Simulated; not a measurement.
# In4O12B4, PBE: a self-consistent calculation at fixed positions

Program: an electronic-structure code (development build), plane waves with its own PAW datasets. The cell is a slab in vacuum. It was generated, and needn't be a real material.

## Input

Lengths are in Å, energies in eV and positions fractional. Keys for the starting density, mixing and convergence are left out.

```yaml
crystal:
  lattice:
    - [4.813191, 0.0, 0.0]
    - [2.435863, -4.217691, 0.0]
    - [0.0, 0.0, 23.51009747]
  atoms:
    - { symbol: In, position: [0.842286, 0.878043, 0.36751575] }
    - { symbol: In, position: [0.490378, 0.561694, 0.5855983] }
    - { symbol: In, position: [0.164345, 0.235776, 0.47719446] }
    - { symbol: In, position: [0.828562, 0.915835, 0.69349028] }
    - { symbol: O, position: [0.510624, 0.905239, 0.3103077] }
    - { symbol: O, position: [0.110738, 0.599936, 0.52683923] }
    - { symbol: O, position: [0.898645, 0.224792, 0.31379342] }
    - { symbol: O, position: [0.559943, 0.904404, 0.53521544] }
    - { symbol: O, position: [0.209185, 0.482136, 0.31081353] }
    - { symbol: O, position: [0.850628, 0.160723, 0.53021397] }
    - { symbol: O, position: [0.21786, 0.848142, 0.42102646] }
    - { symbol: O, position: [0.874878, 0.506548, 0.6397258] }
    - { symbol: O, position: [0.795477, 0.574493, 0.41898423] }
    - { symbol: O, position: [0.427073, 0.225751, 0.64118048] }
    - { symbol: O, position: [0.539278, 0.253746, 0.41842851] }
    - { symbol: O, position: [0.147429, 0.967517, 0.6416149] }
    - { symbol: B, position: [0.201423, 0.193963, 0.30650972] }
    - { symbol: B, position: [0.837282, 0.914634, 0.53091421] }
    - { symbol: B, position: [0.546765, 0.545721, 0.42108495] }
    - { symbol: B, position: [0.155008, 0.232786, 0.63816704] }
kpoints:
  mp_grid: { grid: [4, 4, 1], shift: [0.0, 0.0, 0.0] }
magnetization:
  spin_polarized: false
scf:
  occupations: { method: fermi_dirac }
hamiltonian:
  pseudopotentials: { kind: paw }
  xc: pbe
basis:
  ecutwfc: 420
efield:
  axis: 3
  dipole_correction: true
  amplitude: -0.257
```

## Result

- Free energy: -29827.1540 eV per cell, -1491.3577 eV per atom (its zero depends on the PAW datasets)
- Energy extrapolated to zero smearing: -29827.0399 eV per cell
- Valence electrons: 136
- k-points at the start of the run: 10
- Spin: not polarised

Electrons near each atom are the smooth valence density's integral over a sphere (radii in Å: In 1.40, O 0.95, B 1.15). The spheres may overlap, only waves up to 11 Å⁻¹ are summed, and the values aren't ionic charges.

| Atom | Electrons |
|---|---|
| In 1 | 11.79 |
| In 2 | 11.44 |
| In 3 | 11.59 |
| In 4 | 11.48 |
| O 5 | 5.68 |
| O 6 | 5.86 |
| O 7 | 5.67 |
| O 8 | 5.89 |
| O 9 | 5.62 |
| O 10 | 6.03 |
| O 11 | 5.76 |
| O 12 | 5.91 |
| O 13 | 6.03 |
| O 14 | 5.96 |
| O 15 | 5.83 |
| O 16 | 5.96 |
| B 17 | 4.72 |
| B 18 | 5.87 |
| B 19 | 5.03 |
| B 20 | 6.18 |

Long-wave Fourier components of the smooth valence density, as the integral over the cell of the density times exp(-iG·r), in electrons:

| h k l | d, Å | Re | Im |
|---|---|---|---|
| 0 0 1 | 23.510 | -96.6 | -2.03 |
| 0 0 2 | 11.755 | 18.3 | 0.54 |
| 0 0 3 | 7.837 | 27.3 | 2.68 |
| 0 0 4 | 5.878 | -17.4 | -2.24 |
| 0 0 5 | 4.702 | -10.2 | -2.60 |
| 0 1 0 | 4.218 | 9.52 | -0.12 |
| 1 1 0 | 4.193 | -6.12 | 7.31 |
| 1 0 0 | 4.168 | 7.89 | 6.06 |
| 0 1 1 | 4.151 | -4.92 | 2.41 |
| 0 1 -1 | 4.151 | -0.58 | 0.24 |
| 1 1 1 | 4.128 | 0.50 | 3.10 |
| 1 1 -1 | 4.128 | 5.15 | -6.30 |
| 1 0 1 | 4.104 | -6.17 | -2.38 |
| 1 0 -1 | 4.104 | -0.91 | -0.59 |

This state isn't known to be the ground state.
